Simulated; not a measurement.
# Pr2Ge3Zn6, PBE: a self-consistent calculation at fixed positions

Program: an electronic-structure code (development build), plane waves with its own PAW datasets. The cell matches entry 1533554 of the Crystallography Open Database, at 0.992 times its volume per atom.

## Input

Lengths are in Å, energies in eV and positions fractional. Keys for the starting density, mixing and convergence are left out.

```yaml
crystal:
  lattice:
    - [7.633983, 0.0, 0.0]
    - [-3.816991, 6.611225, 0.0]
    - [0.0, 0.0, 4.087521]
  atoms:
    - { symbol: Pr, position: [0.3333, 0.6667, 0.0] }
    - { symbol: Pr, position: [0.6667, 0.3333, 0.0] }
    - { symbol: Ge, position: [0.381, 0.0, 0.5] }
    - { symbol: Ge, position: [0.619, 0.619, 0.5] }
    - { symbol: Ge, position: [0.0, 0.381, 0.5] }
    - { symbol: Zn, position: [0.7096, 0.0, 0.5] }
    - { symbol: Zn, position: [0.2904, 0.2904, 0.5] }
    - { symbol: Zn, position: [0.0, 0.7096, 0.5] }
    - { symbol: Zn, position: [0.1888, 0.0, 0.0] }
    - { symbol: Zn, position: [0.8112, 0.8112, 0.0] }
    - { symbol: Zn, position: [0.0, 0.1888, 0.0] }
kpoints:
  mp_grid: { grid: [3, 3, 5], shift: [0.0, 0.0, 0.0] }
magnetization:
  spin_polarized: false
scf:
  occupations: { method: fermi_dirac }
  lower_state_search: "off"
hamiltonian:
  pseudopotentials: { kind: paw }
  xc: pbe
basis:
  ecutwfc: 420
```

## Result

- Free energy: -46671.7244 eV per cell, -4242.8840 eV per atom (its zero depends on the PAW datasets)
- Energy extrapolated to zero smearing: -46671.2433 eV per cell
- Valence electrons: 140
- k-points at the start of the run: 12
- Spin: not polarised

Electrons near each atom are the smooth valence density's integral over a sphere (radii in Å: Pr 1.40, Ge 1.40, Zn 1.40). The spheres may overlap, only waves up to 11 Å⁻¹ are summed, and the values aren't ionic charges.

| Atom | Electrons |
|---|---|
| Pr 1 | 10.44 |
| Pr 2 | 10.44 |
| Ge 3 | 13.17 |
| Ge 4 | 13.18 |
| Ge 5 | 13.17 |
| Zn 6 | 11.29 |
| Zn 7 | 11.29 |
| Zn 8 | 11.29 |
| Zn 9 | 11.47 |
| Zn 10 | 11.47 |
| Zn 11 | 11.47 |

Long-wave Fourier components of the smooth valence density, as its integral over the cell times exp(-iG·r), in electrons:

| h k l | d, Å | Re | Im |
|---|---|---|---|
| 1 0 0 | 6.611 | 8.11 | 0.00 |
| 0 1 0 | 6.611 | 8.11 | 0.00 |
| 1 -1 0 | 6.611 | 8.10 | 0.00 |
| 0 0 1 | 4.088 | -17.8 | 0.00 |
| 1 1 0 | 3.817 | -13.0 | -13.9 |
| 1 -2 0 | 3.817 | -13.0 | -13.9 |
| 2 -1 0 | 3.817 | -13.0 | 13.9 |
| 0 1 1 | 3.477 | 9.63 | 0.00 |
| 0 1 -1 | 3.477 | 9.63 | 0.00 |
| 1 0 1 | 3.477 | 9.63 | 0.00 |
| 1 0 -1 | 3.477 | 9.63 | 0.00 |
| 1 -1 1 | 3.477 | 9.62 | 0.00 |
| 1 -1 -1 | 3.477 | 9.62 | 0.00 |
| 2 0 0 | 3.306 | -5.06 | 0.00 |

This state isn't known to be the ground state.
